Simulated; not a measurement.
# I4Au, r2SCAN: a self-consistent calculation at fixed positions

Program: an electronic-structure code (development build), plane waves with its own PAW datasets. The cell is a crystal's, with a point defect. It was generated, and needn't be a real material.

## Input

Lengths are in Å, energies in eV and positions fractional. Keys for the starting density, mixing and convergence are left out.

```yaml
crystal:
  lattice:
    - [0.046438, 6.012846, -0.205048]
    - [6.083355, 0.046438, 0.001226]
    - [3.063677, 3.233684, -5.776326]
  atoms:
    - { symbol: I, position: [0.003398, 0.993956, 0.996806] }
    - { symbol: I, position: [0.503672, 0.975425, 0.022748] }
    - { symbol: I, position: [0.994522, 0.495724, 0.976884] }
    - { symbol: Au, position: [0.213663, 0.222543, 0.549978] }
    - { symbol: I, position: [0.780096, 0.787925, 0.447003] }
kpoints:
  mp_grid: { grid: [4, 4, 3], shift: [0.5, 0.5, 0.0] }
magnetization:
  spin_polarized: false
scf:
  occupations: { method: cold, width: 0.0146 }
  lower_state_search: "off"
hamiltonian:
  pseudopotentials: { kind: paw }
  xc: r2scan
basis:
  ecutwfc: 500
```

## Result

- Free energy: -43271.8141 eV per cell, -8654.3628 eV per atom (its zero depends on the PAW datasets)
- Energy extrapolated to zero smearing: -43271.8142 eV per cell
- Valence electrons: 87
- k-points at the start of the run: 24
- Spin: not polarised

Electrons near each atom are the smooth valence density's integral over a sphere (radii in Å: I 1.40, Au 1.40). The spheres may overlap, only waves up to 11 Å⁻¹ are summed, and the values aren't ionic charges.

| Atom | Electrons |
|---|---|
| I 1 | 15.12 |
| I 2 | 15.04 |
| I 3 | 15.03 |
| Au 4 | 17.70 |
| I 5 | 15.11 |

Long-wave Fourier components of the smooth valence density, as its integral over the cell times exp(-iG·r), in electrons:

| h k l | d, Å | Re | Im |
|---|---|---|---|
| 0 0 1 | 5.664 | 13.4 | 0.76 |
| 1 0 1 | 5.463 | 17.4 | 6.98 |
| 0 1 0 | 5.362 | 19.8 | 0.13 |
| 0 1 1 | 5.356 | 17.7 | 0.46 |
| 1 0 0 | 5.156 | 19.9 | -1.33 |
| 1 1 1 | 4.305 | 14.6 | -1.95 |
| 1 -1 0 | 4.239 | 14.5 | 2.85 |
| 1 1 2 | 3.512 | -34.7 | -1.17 |
| 1 -1 1 | 3.479 | -33.9 | 0.64 |
| 1 1 0 | 3.349 | -32.8 | -2.43 |
| 1 -1 -1 | 3.315 | -33.3 | -0.56 |
| 1 0 2 | 3.302 | 0.51 | 5.00 |
| 0 1 -1 | 3.210 | -1.67 | 6.51 |
| 0 1 2 | 3.206 | 0.82 | -5.26 |

This state isn't known to be the ground state.
